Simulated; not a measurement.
# Mn2S4Cs3, PBE: a self-consistent calculation at fixed positions

Program: an electronic-structure code (development build), plane waves with its own PAW datasets. The cell is a crystal's, with a point defect. It was generated, and needn't be a real material.

## Input

Lengths are in Å, energies in eV and positions fractional. Keys for the starting density, mixing and convergence are left out.

```yaml
crystal:
  lattice:
    - [-0.0154, -0.033082, 6.486655]
    - [7.708052, -0.044195, -0.018221]
    - [3.821599, 6.964203, -3.287977]
  atoms:
    - { symbol: Mn, position: [0.247008, 0.026383, 0.988954], spin: 4.5 }
    - { symbol: Mn, position: [0.749127, 0.988502, 0.015477], spin: 4.5 }
    - { symbol: S, position: [0.89079, 0.283544, 0.791851], spin: 0.0 }
    - { symbol: S, position: [0.121963, 0.723034, 0.209126], spin: 0.0 }
    - { symbol: S, position: [0.598666, 0.102712, 0.180489], spin: 0.0 }
    - { symbol: S, position: [0.421252, 0.923874, 0.822877], spin: 0.0 }
    - { symbol: Cs, position: [0.839404, 0.828002, 0.686304], spin: 0.0 }
    - { symbol: Cs, position: [0.336339, 0.500888, 0.681093], spin: 0.0 }
    - { symbol: Cs, position: [0.648051, 0.496926, 0.327543], spin: 0.0 }
kpoints:
  mp_grid: { grid: [3, 3, 3], shift: [0.0, 0.5, 0.0] }
magnetization:
  spin_polarized: true
scf:
  occupations: { method: cold, width: 0.0136 }
hamiltonian:
  pseudopotentials: { kind: paw }
  xc: pbe
total_charge: -1
basis:
  ecutwfc: 420
```

## Result

- Free energy: -28421.9103 eV per cell, -3157.9900 eV per atom (its zero depends on the PAW datasets)
- Energy extrapolated to zero smearing: -28421.9103 eV per cell
- Valence electrons: 82
- k-points at the start of the run: 14
- Spin: collinear
- Total spin moment of the cell: about 0.0 μB

Electrons near each atom are the smooth valence density's integral over a sphere (radii in Å: Mn 1.40, S 1.32, Cs 1.40). The spheres may overlap, only waves up to 11 Å⁻¹ are summed, and the values aren't ionic charges. The spin moments are the program's own, from other spheres that don't overlap.

| Atom | Electrons | Spin moment, μB |
|---|---|---|
| Mn 1 | 14.01 | 4.04 |
| Mn 2 | 14.07 | -3.92 |
| S 3 | 5.30 | 0.00 |
| S 4 | 5.27 | 0.01 |
| S 5 | 5.31 | -0.01 |
| S 6 | 5.35 | -0.01 |
| Cs 7 | 6.70 | 0.00 |
| Cs 8 | 6.71 | 0.00 |
| Cs 9 | 6.71 | 0.00 |

Long-wave Fourier components of the smooth valence density, as its integral over the cell times exp(-iG·r), in electrons:

| h k l | d, Å | Re | Im |
|---|---|---|---|
| 0 0 1 | 6.969 | 25.9 | 6.12 |
| 0 1 0 | 6.778 | 23.5 | 4.02 |
| 0 1 1 | 6.712 | 34.8 | -1.26 |
| 1 0 -1 | 5.904 | -4.80 | -5.69 |
| 1 0 0 | 5.858 | -4.55 | 5.31 |
| 1 -1 -1 | 4.975 | 3.88 | -4.81 |
| 1 1 0 | 4.951 | 1.54 | 5.70 |
| 1 1 -1 | 4.066 | -8.98 | 2.48 |
| 1 -1 -2 | 4.050 | -0.46 | 2.70 |
| 1 -1 0 | 4.048 | -1.58 | 0.01 |
| 1 1 1 | 4.008 | -0.33 | -5.19 |
| 0 1 -1 | 3.999 | 29.0 | -4.58 |
| 0 1 2 | 3.959 | 28.2 | -5.71 |
| 0 2 1 | 3.854 | 7.37 | -5.11 |

This state isn't known to be the ground state.
